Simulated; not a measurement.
# F8Cl7Sn8, r2SCAN: a self-consistent calculation at fixed positions

Program: an electronic-structure code (development build), plane waves with its own PAW datasets. The cell is a crystal's, with a point defect. It was generated, and needn't be a real material. It carries a charge of -1 e.

## Input

Lengths are in Å, energies in eV and positions fractional. Keys for the starting density, mixing and convergence are left out.

```yaml
crystal:
  lattice:
    - [5.90156, 4.26888, 0.016991]
    - [-5.905336, 4.27418, -0.007139]
    - [0.019963, 0.011439, 9.922161]
  atoms:
    - { symbol: F, position: [0.824515, 0.444313, 0.535216] }
    - { symbol: F, position: [0.327472, 0.90762, 0.532416] }
    - { symbol: F, position: [0.387766, 0.348931, 0.026677] }
    - { symbol: F, position: [0.917276, 0.818066, 0.016999] }
    - { symbol: F, position: [0.07165, 0.120134, 0.98097] }
    - { symbol: F, position: [0.592333, 0.662477, 0.965369] }
    - { symbol: F, position: [0.66415, 0.080623, 0.460968] }
    - { symbol: F, position: [0.152694, 0.561725, 0.480498] }
    - { symbol: Cl, position: [0.802189, 0.426186, 0.860509] }
    - { symbol: Cl, position: [0.326335, 0.921744, 0.867028] }
    - { symbol: Cl, position: [0.433007, 0.350326, 0.325767] }
    - { symbol: Cl, position: [0.910243, 0.820008, 0.353118] }
    - { symbol: Cl, position: [0.069714, 0.196179, 0.637091] }
    - { symbol: Cl, position: [0.584906, 0.700884, 0.628692] }
    - { symbol: Cl, position: [0.167456, 0.590076, 0.13242] }
    - { symbol: Sn, position: [0.227788, 0.994103, 0.060621] }
    - { symbol: Sn, position: [0.74689, 0.477403, 0.100629] }
    - { symbol: Sn, position: [0.53623, 0.199476, 0.615816] }
    - { symbol: Sn, position: [0.986251, 0.727166, 0.593762] }
    - { symbol: Sn, position: [0.973014, 0.271797, 0.409835] }
    - { symbol: Sn, position: [0.475872, 0.785608, 0.391511] }
    - { symbol: Sn, position: [0.229142, 0.481748, 0.923144] }
    - { symbol: Sn, position: [0.739535, 0.9568, 0.909456] }
kpoints:
  mp_grid: { grid: [3, 3, 2], shift: [0.0, 0.5, 0.0] }
magnetization:
  spin_polarized: false
scf:
  occupations: { method: fermi_dirac }
  lower_state_search: "off"
hamiltonian:
  pseudopotentials: { kind: paw }
  xc: r2scan
total_charge: -1
basis:
  ecutwfc: 500
```

## Result

- Free energy: -62376.8120 eV per cell, -2712.0353 eV per atom (its zero depends on the PAW datasets)
- Energy extrapolated to zero smearing: -62376.7681 eV per cell
- Valence electrons: 218
- k-points at the start of the run: 10
- Spin: not polarised

Electrons near each atom are the smooth valence density's integral over a sphere (radii in Å: F 0.96, Cl 1.28, Sn 1.40). The spheres may overlap, only waves up to 11 Å⁻¹ are summed, and the values aren't ionic charges.

| Atom | Electrons |
|---|---|
| F 1 | 6.78 |
| F 2 | 6.76 |
| F 3 | 6.78 |
| F 4 | 6.77 |
| F 5 | 6.86 |
| F 6 | 6.74 |
| F 7 | 6.78 |
| F 8 | 6.75 |
| Cl 9 | 6.28 |
| Cl 10 | 6.43 |
| Cl 11 | 6.19 |
| Cl 12 | 6.23 |
| Cl 13 | 6.25 |
| Cl 14 | 6.24 |
| Cl 15 | 6.35 |
| Sn 16 | 12.69 |
| Sn 17 | 11.98 |
| Sn 18 | 11.99 |
| Sn 19 | 12.06 |
| Sn 20 | 12.05 |
| Sn 21 | 12.01 |
| Sn 22 | 12.23 |
| Sn 23 | 12.10 |

Long-wave Fourier components of the smooth valence density, as the integral over the cell of the density times exp(-iG·r), in electrons:

| h k l | d, Å | Re | Im |
|---|---|---|---|
| 0 0 1 | 9.922 | 1.01 | 5.72 |
| 0 1 0 | 6.924 | -3.95 | 7.34 |
| 1 0 0 | 6.918 | 5.83 | 0.70 |
| 1 -1 0 | 5.903 | -5.84 | -3.85 |
| 1 0 1 | 5.686 | -3.23 | -10.9 |
| 0 1 -1 | 5.680 | -3.48 | -5.68 |
| 0 1 1 | 5.677 | -2.05 | 9.80 |
| 1 0 -1 | 5.664 | 6.80 | -8.08 |
| 1 -1 1 | 5.082 | 37.8 | -8.55 |
| 1 -1 -1 | 5.064 | 36.2 | -2.60 |
| 0 0 2 | 4.961 | 74.2 | 4.68 |
| 1 1 0 | 4.271 | -6.99 | -5.30 |
| 1 0 2 | 4.040 | 6.09 | -9.03 |
| 0 1 -2 | 4.034 | 5.47 | -2.82 |

This state isn't known to be the ground state.
